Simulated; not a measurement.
# Sm2Ti4, PBE +U: a self-consistent calculation at fixed positions

Program: an electronic-structure code (development build), plane waves with its own PAW datasets. The cell is a known structure type with other elements put in, at an estimated volume. It was generated, and needn't be a real material.

## Input

Lengths are in Å, energies in eV and positions fractional. Keys for the starting density, mixing and convergence are left out.

```yaml
crystal:
  lattice:
    - [-2.24545406, 3.60052109, 3.74406805]
    - [4.4909091, 0.0, 0.0]
    - [2.24545406, 3.60052109, -3.74406805]
  atoms:
    - { symbol: Sm, position: [0.782, 0.532, 0.718], spin: 5.0 }
    - { symbol: Sm, position: [0.218, 0.468, 0.282], spin: 5.0 }
    - { symbol: Ti, position: [0.22, 0.166, 0.888], spin: 1.0 }
    - { symbol: Ti, position: [0.612, 0.166, 0.28], spin: 1.0 }
    - { symbol: Ti, position: [0.78, 0.834, 0.112], spin: 1.0 }
    - { symbol: Ti, position: [0.388, 0.834, 0.72], spin: 1.0 }
kpoints:
  mp_grid: { grid: [4, 5, 4], shift: [0.0, 0.0, 0.0] }
magnetization:
  spin_polarized: true
scf:
  occupations: { method: gaussian, width: 0.1831 }
hamiltonian:
  pseudopotentials: { kind: paw }
  xc: pbe
  hubbard:
    projectors: atomic
    sites:
      - { species: Sm, l: f, u_eff: 2.65 }
      - { species: Ti, l: d, u_eff: 4.68 }
basis:
  ecutwfc: 420
```

## Result

- Free energy: -26465.0953 eV per cell, -4410.8492 eV per atom (its zero depends on the PAW datasets)
- Energy extrapolated to zero smearing: -26465.0471 eV per cell
- Valence electrons: 80
- k-points at the start of the run: 42 (the crystal's symmetry wasn't imposed)
- Spin: collinear
- Total spin moment of the cell: about 25.6 μB

Electrons near each atom are the smooth valence density's integral over a sphere (radii in Å: Sm 1.40, Ti 1.40). The spheres may overlap, only waves up to 11 Å⁻¹ are summed, and the values aren't ionic charges. The spin moments are the program's own, from other spheres that don't overlap.

| Atom | Electrons | Spin moment, μB |
|---|---|---|
| Sm 1 | 14.04 | 6.06 |
| Sm 2 | 14.04 | 6.06 |
| Ti 3 | 11.17 | 2.05 |
| Ti 4 | 11.17 | 2.05 |
| Ti 5 | 11.17 | 2.05 |
| Ti 6 | 11.17 | 2.05 |

Long-wave Fourier components of the smooth valence density, as its integral over the cell times exp(-iG·r), in electrons:

| h k l | d, Å | Re | Im |
|---|---|---|---|
| 0 0 1 | 5.190 | 6.39 | 0.00 |
| 1 0 0 | 5.190 | -6.39 | 0.00 |
| 0 1 0 | 3.851 | -3.55 | 0.00 |
| 1 -1 -1 | 3.851 | -3.55 | 0.00 |
| 1 0 -1 | 3.744 | 2.54 | 0.00 |
| 1 0 1 | 3.600 | 5.51 | 0.00 |
| 1 1 0 | 2.671 | -13.8 | 0.00 |
| 0 1 -1 | 2.671 | 13.8 | 0.00 |
| 1 -1 -2 | 2.671 | 13.8 | 0.00 |
| 2 -1 -1 | 2.671 | -13.8 | 0.00 |
| 1 1 1 | 2.630 | 25.4 | 0.00 |
| 1 -1 1 | 2.630 | 25.4 | 0.00 |
| 0 1 2 | 2.630 | 25.4 | 0.00 |
| 2 -1 0 | 2.630 | 25.4 | 0.00 |

This state isn't known to be the ground state. An open f shell has many self-consistent states, and a run often ends in a higher one.
